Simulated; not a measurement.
# BaHSiCo, a composed functional: a self-consistent calculation at fixed positions

Program: an electronic-structure code (development build), plane waves with its own PAW datasets. The cell is a known structure type with other elements put in, at an estimated volume. It was generated, and needn't be a real material.

## Input

Lengths are in Å, energies in eV and positions fractional. Keys for the starting density, mixing and convergence are left out.

```yaml
crystal:
  lattice:
    - [4.151562, 0.0, 0.0]
    - [-2.075781, 3.59536, 0.0]
    - [0.0, 0.0, 5.086593]
  atoms:
    - { symbol: Ba, position: [0.0, 0.0, 0.0], spin: 0.0 }
    - { symbol: H, position: [0.6667, 0.3333, 0.8759], spin: 0.0 }
    - { symbol: Si, position: [0.3333, 0.6667, 0.4555], spin: 0.0 }
    - { symbol: Co, position: [0.6667, 0.3333, 0.5423], spin: 3.0 }
kpoints:
  mp_grid: { grid: [5, 5, 4], shift: [0, 0, 0] }
magnetization:
  spin_polarized: true
scf:
  occupations: { method: fermi_dirac }
hamiltonian:
  pseudopotentials: { kind: paw }
  xc: { exchange: pbe, correlation: pbe, exx: { coeff: 0.219 } }
basis:
  ecutwfc: 420
```

## Result

- Free energy: -11730.1259 eV per cell, -2932.5315 eV per atom (its zero depends on the PAW datasets)
- Energy extrapolated to zero smearing: -11730.1202 eV per cell
- Valence electrons: 32
- k-points at the start of the run: 33
- Spin: collinear
- Total spin moment of the cell: about 1.0 μB

Electrons near each atom are the smooth valence density's integral over a sphere (radii in Å: Ba 1.40, H 0.66, Si 1.40, Co 1.39). The spheres may overlap, only waves up to 11 Å⁻¹ are summed, and the values aren't ionic charges. The spin moments are the program's own, from other spheres that don't overlap.

| Atom | Electrons | Spin moment, μB |
|---|---|---|
| Ba 1 | 7.41 | -0.03 |
| H 2 | 0.70 | -0.03 |
| Si 3 | 3.25 | -0.25 |
| Co 4 | 16.61 | 1.39 |

Long-wave Fourier components of the smooth valence density, as its integral over the cell times exp(-iG·r), in electrons:

| h k l | d, Å | Re | Im |
|---|---|---|---|
| 0 0 1 | 5.087 | -9.99 | 3.90 |
| 0 1 0 | 3.595 | -3.44 | -11.2 |
| 1 0 0 | 3.595 | -3.48 | 11.1 |
| 1 -1 0 | 3.595 | -3.44 | -11.2 |
| 0 1 1 | 2.936 | 13.0 | 7.34 |
| 0 1 -1 | 2.936 | 5.93 | 10.8 |
| 1 0 1 | 2.936 | 5.97 | -10.8 |
| 1 0 -1 | 2.936 | 13.0 | -7.28 |
| 1 -1 1 | 2.936 | 13.0 | 7.34 |
| 1 -1 -1 | 2.936 | 5.93 | 10.8 |
| 0 0 2 | 2.543 | 12.6 | -4.78 |
| 0 1 2 | 2.076 | -7.00 | -5.08 |
| 0 1 -2 | 2.076 | 0.83 | -9.53 |
| 1 0 2 | 2.076 | 0.81 | 9.53 |

This state isn't known to be the ground state.
